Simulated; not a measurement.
# Tl4Hg4, PBE: a self-consistent calculation at fixed positions

Program: an electronic-structure code (development build), plane waves with its own PAW datasets. The cell is disordered. It was generated, and needn't be a real material.

## Input

Lengths are in Å, energies in eV and positions fractional. Keys for the starting density, mixing and convergence are left out.

```yaml
crystal:
  lattice:
    - [6.436761, 0.341917, 1.380956]
    - [-0.400988, 5.615956, 3.833048]
    - [-1.101774, -1.020618, 5.551256]
  atoms:
    - { symbol: Tl, position: [0.158145, 0.04551, 0.976248] }
    - { symbol: Tl, position: [0.040445, 0.540753, 0.888268] }
    - { symbol: Tl, position: [0.567882, 0.544322, 0.026016] }
    - { symbol: Tl, position: [0.451792, 0.111349, 0.509769] }
    - { symbol: Hg, position: [0.635224, 0.692938, 0.454854] }
    - { symbol: Hg, position: [0.216361, 0.567853, 0.375806] }
    - { symbol: Hg, position: [0.877846, 0.279111, 0.482526] }
    - { symbol: Hg, position: [0.682712, 0.103085, 0.994418] }
kpoints:
  mp_grid: { grid: [3, 3, 4], shift: [0.0, 0.5, 0.5] }
magnetization:
  spin_polarized: false
scf:
  occupations: { method: fermi_dirac, width: 0.0367 }
  lower_state_search: "off"
hamiltonian:
  pseudopotentials: { kind: paw }
  xc: pbe
basis:
  ecutwfc: 420
```

## Result

- Free energy: -101029.6298 eV per cell, -12628.7037 eV per atom (its zero depends on the PAW datasets)
- Energy extrapolated to zero smearing: -101029.6234 eV per cell
- Valence electrons: 132
- k-points at the start of the run: 18
- Spin: not polarised

Electrons near each atom are the smooth valence density's integral over a sphere (radii in Å: Tl 1.40, Hg 1.40). The spheres may overlap, only waves up to 11 Å⁻¹ are summed, and the values aren't ionic charges.

| Atom | Electrons |
|---|---|
| Tl 1 | 11.23 |
| Tl 2 | 11.22 |
| Tl 3 | 11.27 |
| Tl 4 | 11.24 |
| Hg 5 | 18.56 |
| Hg 6 | 18.58 |
| Hg 7 | 18.57 |
| Hg 8 | 18.54 |

Long-wave Fourier components of the smooth valence density, as its integral over the cell times exp(-iG·r), in electrons:

| h k l | d, Å | Re | Im |
|---|---|---|---|
| 1 0 0 | 6.552 | -6.44 | 13.9 |
| 0 1 0 | 6.180 | -13.7 | -8.53 |
| 0 0 1 | 5.246 | -10.3 | -10.8 |
| 0 1 1 | 5.182 | 25.2 | 5.08 |
| 1 1 0 | 4.766 | 1.12 | -3.32 |
| 1 -1 0 | 4.267 | -19.2 | 19.5 |
| 1 0 -1 | 4.177 | 5.53 | -6.20 |
| 1 1 1 | 4.174 | 13.5 | 8.17 |
| 1 0 1 | 4.018 | -1.20 | 6.34 |
| 1 -1 -1 | 3.963 | -6.79 | -11.7 |
| 0 1 -1 | 3.375 | 9.06 | -13.4 |
| 0 2 1 | 3.324 | 30.4 | -3.07 |
| 2 0 0 | 3.276 | -7.68 | -27.3 |
| 1 1 -1 | 3.111 | 7.01 | 19.7 |

This state isn't known to be the ground state.
